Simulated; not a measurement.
# SnB2O6Mg, PBE: a self-consistent calculation at fixed positions

Program: an electronic-structure code (development build), plane waves with its own PAW datasets. The cell is disordered. It was generated, and needn't be a real material.

## Input

Lengths are in Å, energies in eV and positions fractional. Keys for the starting density, mixing and convergence are left out.

```yaml
crystal:
  lattice:
    - [5.28308, 0.216524, 0.013238]
    - [0.654751, 4.445525, 0.034942]
    - [0.173116, 0.19844, 4.29669]
  atoms:
    - { symbol: Sn, position: [0.103375, 0.78449, 0.85009] }
    - { symbol: B, position: [0.146583, 0.068302, 0.341765] }
    - { symbol: B, position: [0.815288, 0.765376, 0.414026] }
    - { symbol: O, position: [0.151078, 0.506574, 0.330591] }
    - { symbol: O, position: [0.550302, 0.733447, 0.743569] }
    - { symbol: O, position: [0.985383, 0.322451, 0.727498] }
    - { symbol: O, position: [0.333993, 0.289711, 0.645892] }
    - { symbol: O, position: [0.476401, 0.730803, 0.166247] }
    - { symbol: O, position: [0.67807, 0.393995, 0.525607] }
    - { symbol: Mg, position: [0.637421, 0.189442, 0.041331] }
kpoints:
  mp_grid: { grid: [4, 4, 4], shift: [0.0, 0.0, 0.5] }
magnetization:
  spin_polarized: false
scf:
  occupations: { method: fermi_dirac }
  lower_state_search: "off"
hamiltonian:
  pseudopotentials: { kind: paw }
  xc: pbe
basis:
  ecutwfc: 420
```

## Result

- Free energy: -11642.4095 eV per cell, -1164.2409 eV per atom (its zero depends on the PAW datasets)
- Energy extrapolated to zero smearing: -11642.3322 eV per cell
- Valence electrons: 66
- k-points at the start of the run: 32
- Spin: not polarised

Electrons near each atom are the smooth valence density's integral over a sphere (radii in Å: Sn 1.40, B 1.15, O 0.95, Mg 1.40). The spheres may overlap, only waves up to 11 Å⁻¹ are summed, and the values aren't ionic charges.

| Atom | Electrons |
|---|---|
| Sn 1 | 12.21 |
| B 2 | 2.24 |
| B 3 | 2.33 |
| O 4 | 5.50 |
| O 5 | 5.44 |
| O 6 | 5.50 |
| O 7 | 5.44 |
| O 8 | 5.43 |
| O 9 | 5.43 |
| Mg 10 | 8.86 |

Long-wave Fourier components of the smooth valence density, as the integral over the cell of the density times exp(-iG·r), in electrons:

| h k l | d, Å | Re | Im |
|---|---|---|---|
| 1 0 0 | 5.192 | -1.38 | -2.86 |
| 0 1 0 | 4.409 | -6.62 | 1.46 |
| 0 0 1 | 4.295 | 2.18 | 9.79 |
| 1 1 0 | 3.715 | 6.60 | 3.56 |
| 1 0 1 | 3.366 | 0.17 | 6.89 |
| 1 0 -1 | 3.255 | -4.25 | -3.84 |
| 0 1 1 | 3.159 | 8.52 | 5.71 |
| 1 -1 0 | 3.092 | -7.98 | -0.54 |
| 0 1 -1 | 3.000 | 9.45 | 4.92 |
| 1 1 1 | 2.909 | 9.70 | 7.00 |
| 1 1 -1 | 2.719 | 4.44 | 4.70 |
| 2 0 0 | 2.596 | 5.38 | -17.3 |
| 1 -1 -1 | 2.529 | -13.6 | -3.84 |
| 1 -1 1 | 2.490 | -3.80 | 1.68 |

This state isn't known to be the ground state.
